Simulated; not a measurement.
# Pd3Tl3Dy3, a composed functional: a self-consistent calculation at fixed positions

Program: an electronic-structure code (development build), plane waves with its own PAW datasets. The cell is a known structure type with other elements put in, at an estimated volume. It was generated, and needn't be a real material.

## Input

Lengths are in Å, energies in eV and positions fractional. Keys for the starting density, mixing and convergence are left out.

```yaml
crystal:
  lattice:
    - [3.868209, 6.699935, 0.0]
    - [-3.868209, 6.699935, 0.0]
    - [0.0, 0.0, 3.865238]
  atoms:
    - { symbol: Pd, position: [0.0, 0.0, 0.5] }
    - { symbol: Tl, position: [0.245, 0.755, 0.0] }
    - { symbol: Tl, position: [0.755, 0.0, 0.0] }
    - { symbol: Tl, position: [0.0, 0.245, 0.0] }
    - { symbol: Dy, position: [0.585, 0.415, 0.5] }
    - { symbol: Dy, position: [0.415, 0.0, 0.5] }
    - { symbol: Dy, position: [0.0, 0.585, 0.5] }
    - { symbol: Pd, position: [0.3333, 0.3334, 0.0] }
    - { symbol: Pd, position: [0.6667, 0.6666, 0.0] }
kpoints:
  mp_grid: { grid: [3, 3, 5], shift: [0.0, 0.0, 0.5] }
magnetization:
  spin_polarized: false
scf:
  occupations: { method: fermi_dirac }
hamiltonian:
  pseudopotentials: { kind: paw }
  xc: { exchange: r2scan, correlation: pbesol }
basis:
  ecutwfc: 500
```

## Result

- Free energy: -87281.4176 eV per cell, -9697.9353 eV per atom (its zero depends on the PAW datasets)
- Energy extrapolated to zero smearing: -87280.9440 eV per cell
- Valence electrons: 153
- k-points at the start of the run: 23 (the crystal's symmetry wasn't imposed)
- Spin: not polarised

Electrons near each atom are the smooth valence density's integral over a sphere (radii in Å: Pd 1.40, Tl 1.40, Dy 1.40). The spheres may overlap, only waves up to 11 Å⁻¹ are summed, and the values aren't ionic charges.

| Atom | Electrons |
|---|---|
| Pd 1 | 17.56 |
| Tl 2 | 11.48 |
| Tl 3 | 11.47 |
| Tl 4 | 11.48 |
| Dy 5 | 17.80 |
| Dy 6 | 17.80 |
| Dy 7 | 17.80 |
| Pd 8 | 17.37 |
| Pd 9 | 17.37 |

Long-wave Fourier components of the smooth valence density, as its integral over the cell times exp(-iG·r), in electrons:

| h k l | d, Å | Re | Im |
|---|---|---|---|
| 1 1 0 | 6.700 | -0.88 | 0.00 |
| 0 1 0 | 6.700 | -0.89 | 0.00 |
| 1 0 0 | 6.700 | -0.88 | 0.00 |
| 1 2 0 | 3.868 | 15.0 | -10.9 |
| 2 1 0 | 3.868 | 15.0 | 10.9 |
| 1 -1 0 | 3.868 | 15.0 | -10.9 |
| 0 0 1 | 3.865 | -4.01 | 0.00 |
| 2 2 0 | 3.350 | 18.9 | 0.00 |
| 0 2 0 | 3.350 | 18.9 | 0.00 |
| 2 0 0 | 3.350 | 18.9 | 0.00 |
| 1 1 1 | 3.348 | -7.44 | 0.00 |
| 1 1 -1 | 3.348 | -7.44 | 0.00 |
| 0 1 1 | 3.348 | -7.46 | 0.00 |
| 0 1 -1 | 3.348 | -7.46 | 0.00 |

This state isn't known to be the ground state.
